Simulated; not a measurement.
# TiCoSn, PBE: a self-consistent calculation at fixed positions

Program: an electronic-structure code (development build), plane waves with its own PAW datasets. The cell is strained, with displaced atoms. It was generated, and needn't be a real material.

## Input

Lengths are in Å, energies in eV and positions fractional. Keys for the starting density, mixing and convergence are left out.

```yaml
crystal:
  lattice:
    - [0.032582, 3.082902, 3.095516]
    - [3.035107, 0.090188, 3.03791]
    - [3.042204, 3.032393, 0.083091]
  atoms:
    - { symbol: Ti, position: [0.281199, 0.238731, 0.302443] }
    - { symbol: Co, position: [0.018833, 0.021995, 0.930062] }
    - { symbol: Sn, position: [0.527108, 0.504793, 0.497492] }
kpoints:
  mp_grid: { grid: [5, 5, 5], shift: [0.5, 0.5, 0.0] }
magnetization:
  spin_polarized: false
scf:
  occupations: { method: fermi_dirac }
  lower_state_search: "off"
hamiltonian:
  pseudopotentials: { kind: paw }
  xc: pbe
basis:
  ecutwfc: 420
```

## Result

- Free energy: -13648.6692 eV per cell, -4549.5564 eV per atom (its zero depends on the PAW datasets)
- Energy extrapolated to zero smearing: -13648.6215 eV per cell
- Valence electrons: 43
- k-points at the start of the run: 63
- Spin: not polarised

Electrons near each atom are the smooth valence density's integral over a sphere (radii in Å: Ti 1.40, Co 1.39, Sn 1.40). The spheres may overlap, only waves up to 11 Å⁻¹ are summed, and the values aren't ionic charges.

| Atom | Electrons |
|---|---|
| Ti 1 | 11.36 |
| Co 2 | 16.70 |
| Sn 3 | 12.54 |

Long-wave Fourier components of the smooth valence density, as its integral over the cell times exp(-iG·r), in electrons:

| h k l | d, Å | Re | Im |
|---|---|---|---|
| 1 1 1 | 3.566 | 7.88 | 11.6 |
| 1 0 0 | 3.515 | 2.77 | -8.04 |
| 0 0 1 | 3.438 | 0.42 | -1.97 |
| 0 1 0 | 3.427 | 4.80 | -9.57 |
| 1 1 0 | 3.023 | 13.0 | -3.95 |
| 0 1 1 | 3.022 | 13.2 | 5.58 |
| 1 0 1 | 3.010 | 13.7 | 6.50 |
| 2 1 1 | 2.184 | 20.0 | -4.64 |
| 1 1 2 | 2.147 | 17.6 | 1.25 |
| 1 2 1 | 2.146 | 20.6 | -2.74 |
| 1 0 -1 | 2.129 | 19.2 | -5.70 |
| 1 -1 0 | 2.119 | 20.6 | -1.96 |
| 0 1 -1 | 2.085 | 18.4 | -3.70 |
| 2 2 1 | 1.852 | 2.26 | -2.55 |

This state isn't known to be the ground state.
